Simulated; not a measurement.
# FeSnRu2, a composed functional: a self-consistent calculation at fixed positions

Program: an electronic-structure code (development build), plane waves with its own PAW datasets. The cell matches entry 1523355 of the Crystallography Open Database, at 1.048 times its volume per atom.

## Input

Lengths are in Å, energies in eV and positions fractional. Keys for the starting density, mixing and convergence are left out.

```yaml
crystal:
  lattice:
    - [0.0, 3.150075, 3.150075]
    - [3.150075, 0.0, 3.150075]
    - [3.150075, 3.150075, 0.0]
  atoms:
    - { symbol: Fe, position: [0.0, 0.0, 0.0] }
    - { symbol: Sn, position: [0.5, 0.5, 0.5] }
    - { symbol: Ru, position: [0.25, 0.25, 0.25] }
    - { symbol: Ru, position: [0.75, 0.75, 0.75] }
kpoints:
  mp_grid: { grid: [3, 3, 3], shift: [0, 0, 0] }
magnetization:
  spin_polarized: false
scf:
  occupations: { method: fermi_dirac }
hamiltonian:
  pseudopotentials: { kind: paw }
  xc:
    exchange: hjs_pbesol
    correlation: pbesol
    exx: { coeff: 0.225, omega: 0.202 }
basis:
  ecutwfc: 420
```

## Result

The hybrid ran on the mesh above. Its free energy and density were then corrected to a 5×5×5 mesh, by adding the change that a PBEsol run showed between the two meshes.

- Free energy: -22092.2300 eV per cell, -5523.0575 eV per atom (its zero depends on the PAW datasets)
- Valence electrons: 62
- k-points at the start of the run: 4
- Spin: not polarised

Electrons near each atom are the smooth valence density's integral over a sphere (radii in Å: Fe 1.40, Sn 1.40, Ru 1.40). The spheres may overlap, only waves up to 11 Å⁻¹ are summed, and the values aren't ionic charges.

| Atom | Electrons |
|---|---|
| Fe 1 | 15.54 |
| Sn 2 | 12.55 |
| Ru 3 | 15.11 |
| Ru 4 | 15.11 |

Long-wave Fourier components of the smooth valence density, as its integral over the cell times exp(-iG·r), in electrons:

| h k l | d, Å | Re | Im |
|---|---|---|---|
| 0 0 1 | 3.637 | 3.14 | 0.00 |
| 0 1 0 | 3.637 | 3.14 | 0.00 |
| 1 0 0 | 3.637 | 3.14 | 0.00 |
| 1 1 1 | 3.637 | 3.14 | 0.00 |
| 0 1 1 | 3.150 | 0.08 | 0.00 |
| 1 0 1 | 3.150 | 0.08 | 0.00 |
| 1 1 0 | 3.150 | 0.08 | 0.00 |
| 0 1 -1 | 2.227 | 28.7 | 0.00 |
| 1 0 -1 | 2.227 | 28.7 | 0.00 |
| 1 1 2 | 2.227 | 28.7 | 0.00 |
| 1 2 1 | 2.227 | 28.7 | 0.00 |
| 1 -1 0 | 2.227 | 28.7 | 0.00 |
| 2 1 1 | 2.227 | 28.7 | 0.00 |
| 0 1 2 | 1.900 | 3.08 | 0.00 |

This state isn't known to be the ground state.
